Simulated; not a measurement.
# FeO2H2, PBE0: a self-consistent calculation at fixed positions

Program: an electronic-structure code (development build), plane waves with its own PAW datasets. The cell is a known structure type with other elements put in, at an estimated volume. It was generated, and needn't be a real material.

## Input

Lengths are in Å, energies in eV and positions fractional. Keys for the starting density, mixing and convergence are left out.

```yaml
crystal:
  lattice:
    - [3.117131, 0.0, 0.0]
    - [-1.558566, 2.699516, 0.0]
    - [0.0, 0.0, 4.591757]
  atoms:
    - { symbol: Fe, position: [0.0, 0.0, 0.0], spin: 4.0 }
    - { symbol: O, position: [0.3333, 0.6667, 0.2153] }
    - { symbol: O, position: [0.6667, 0.3333, 0.7847] }
    - { symbol: H, position: [0.3333, 0.6667, 0.4537] }
    - { symbol: H, position: [0.6667, 0.3333, 0.5463] }
kpoints:
  mp_grid: { grid: [7, 7, 4], shift: [0, 0, 0] }
magnetization:
  spin_polarized: true
scf:
  occupations: { method: fermi_dirac }
hamiltonian:
  pseudopotentials: { kind: paw }
  xc: pbe0
basis:
  ecutwfc: 420
```

## Result

- Free energy: -5645.9346 eV per cell, -1129.1869 eV per atom (its zero depends on the PAW datasets)
- Energy extrapolated to zero smearing: -5645.9346 eV per cell
- Valence electrons: 30
- k-points at the start of the run: 60
- Spin: collinear
- Total spin moment of the cell: about 4.0 μB

Electrons near each atom are the smooth valence density's integral over a sphere (radii in Å: Fe 1.40, O 0.95, H 0.66). The spheres may overlap, only waves up to 11 Å⁻¹ are summed, and the values aren't ionic charges. The spin moments are the program's own, from other spheres that don't overlap.

| Atom | Electrons | Spin moment, μB |
|---|---|---|
| Fe 1 | 15.81 | 3.45 |
| O 2 | 5.85 | 0.07 |
| O 3 | 5.85 | 0.07 |
| H 4 | 0.79 | 0.00 |
| H 5 | 0.79 | 0.00 |

Long-wave Fourier components of the smooth valence density, as its integral over the cell times exp(-iG·r), in electrons:

| h k l | d, Å | Re | Im |
|---|---|---|---|
| 0 0 1 | 4.592 | 14.4 | 0.00 |
| 0 1 0 | 2.700 | 6.14 | 0.00 |
| 1 0 0 | 2.700 | 6.14 | 0.00 |
| 1 -1 0 | 2.700 | 6.14 | 0.00 |
| 0 1 1 | 2.327 | 15.7 | 0.00 |
| 0 1 -1 | 2.327 | 2.84 | 0.00 |
| 1 0 1 | 2.327 | 2.84 | 0.00 |
| 1 0 -1 | 2.327 | 15.7 | 0.00 |
| 1 -1 1 | 2.327 | 15.6 | 0.00 |
| 1 -1 -1 | 2.327 | 2.84 | 0.00 |
| 0 0 2 | 2.296 | 3.36 | 0.00 |
| 0 1 2 | 1.749 | 10.9 | 0.00 |
| 0 1 -2 | 1.749 | 7.79 | 0.00 |
| 1 0 2 | 1.749 | 7.79 | 0.00 |

This state isn't known to be the ground state. A hybrid can settle in a wrong state on a partly filled d or f shell, so these values are doubtful.
